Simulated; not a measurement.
# Sn2Ca6H4, a composed functional: a self-consistent calculation at fixed positions

Program: an electronic-structure code (development build), plane waves with its own PAW datasets. The cell matches entry 4323536 of the Crystallography Open Database, at 0.973 times its volume per atom.

## Input

Lengths are in Å, energies in eV and positions fractional. Keys for the starting density, mixing and convergence are left out.

```yaml
crystal:
  lattice:
    - [4.39288876, 5.63405573, 0.0]
    - [4.39288876, -5.63405573, 0.0]
    - [0.0, 0.0, -5.17276773]
  atoms:
    - { symbol: Sn, position: [0.69299, 0.30701, 0.75] }
    - { symbol: Sn, position: [0.30701, 0.69299, 0.25] }
    - { symbol: Ca, position: [0.1105, 0.8895, 0.75] }
    - { symbol: Ca, position: [0.8895, 0.1105, 0.25] }
    - { symbol: Ca, position: [0.59063, 0.81357, 0.75] }
    - { symbol: Ca, position: [0.40937, 0.18643, 0.25] }
    - { symbol: Ca, position: [0.81357, 0.59063, 0.25] }
    - { symbol: Ca, position: [0.18643, 0.40937, 0.75] }
    - { symbol: H, position: [0.149, 0.149, 0.0] }
    - { symbol: H, position: [0.851, 0.851, 0.5] }
    - { symbol: H, position: [0.851, 0.851, 0.0] }
    - { symbol: H, position: [0.149, 0.149, 0.5] }
kpoints:
  mp_grid: { grid: [3, 3, 4], shift: [0.0, 0.0, 0.0] }
magnetization:
  spin_polarized: false
scf:
  occupations: { method: fermi_dirac }
  lower_state_search: "off"
hamiltonian:
  pseudopotentials: { kind: paw }
  xc: { exchange: { pbe: 0.8, slater: 0.2 }, correlation: pbe }
total_charge: 2
basis:
  ecutwfc: 420
```

## Result

- Free energy: -22874.3486 eV per cell, -1906.1957 eV per atom (its zero depends on the PAW datasets)
- Energy extrapolated to zero smearing: -22874.2187 eV per cell
- Valence electrons: 90
- k-points at the start of the run: 12
- Spin: not polarised

Electrons near each atom are the smooth valence density's integral over a sphere (radii in Å: Sn 1.40, Ca 1.40, H 0.66). The spheres may overlap, only waves up to 11 Å⁻¹ are summed, and the values aren't ionic charges.

| Atom | Electrons |
|---|---|
| Sn 1 | 12.17 |
| Sn 2 | 12.17 |
| Ca 3 | 8.43 |
| Ca 4 | 8.43 |
| Ca 5 | 8.38 |
| Ca 6 | 8.38 |
| Ca 7 | 8.38 |
| Ca 8 | 8.38 |
| H 9 | 0.67 |
| H 10 | 0.67 |
| H 11 | 0.67 |
| H 12 | 0.67 |

Long-wave Fourier components of the smooth valence density, as its integral over the cell times exp(-iG·r), in electrons:

| h k l | d, Å | Re | Im |
|---|---|---|---|
| 0 1 0 | 6.929 | -0.95 | 0.00 |
| 1 0 0 | 6.929 | -0.95 | 0.00 |
| 1 -1 0 | 5.634 | -5.46 | 0.00 |
| 1 1 0 | 4.393 | 10.9 | 0.00 |
| 0 1 1 | 4.145 | 5.00 | 0.00 |
| 0 1 -1 | 4.145 | -5.00 | 0.00 |
| 1 0 1 | 4.145 | -5.00 | 0.00 |
| 1 0 -1 | 4.145 | 5.00 | 0.00 |
| 1 -1 1 | 3.810 | -0.26 | 0.00 |
| 1 -1 -1 | 3.810 | 0.26 | 0.00 |
| 0 2 0 | 3.464 | -16.1 | 0.00 |
| 2 0 0 | 3.464 | -16.1 | 0.00 |
| 1 -2 0 | 3.454 | 15.9 | 0.00 |
| 2 -1 0 | 3.454 | 15.9 | 0.00 |

This state isn't known to be the ground state.
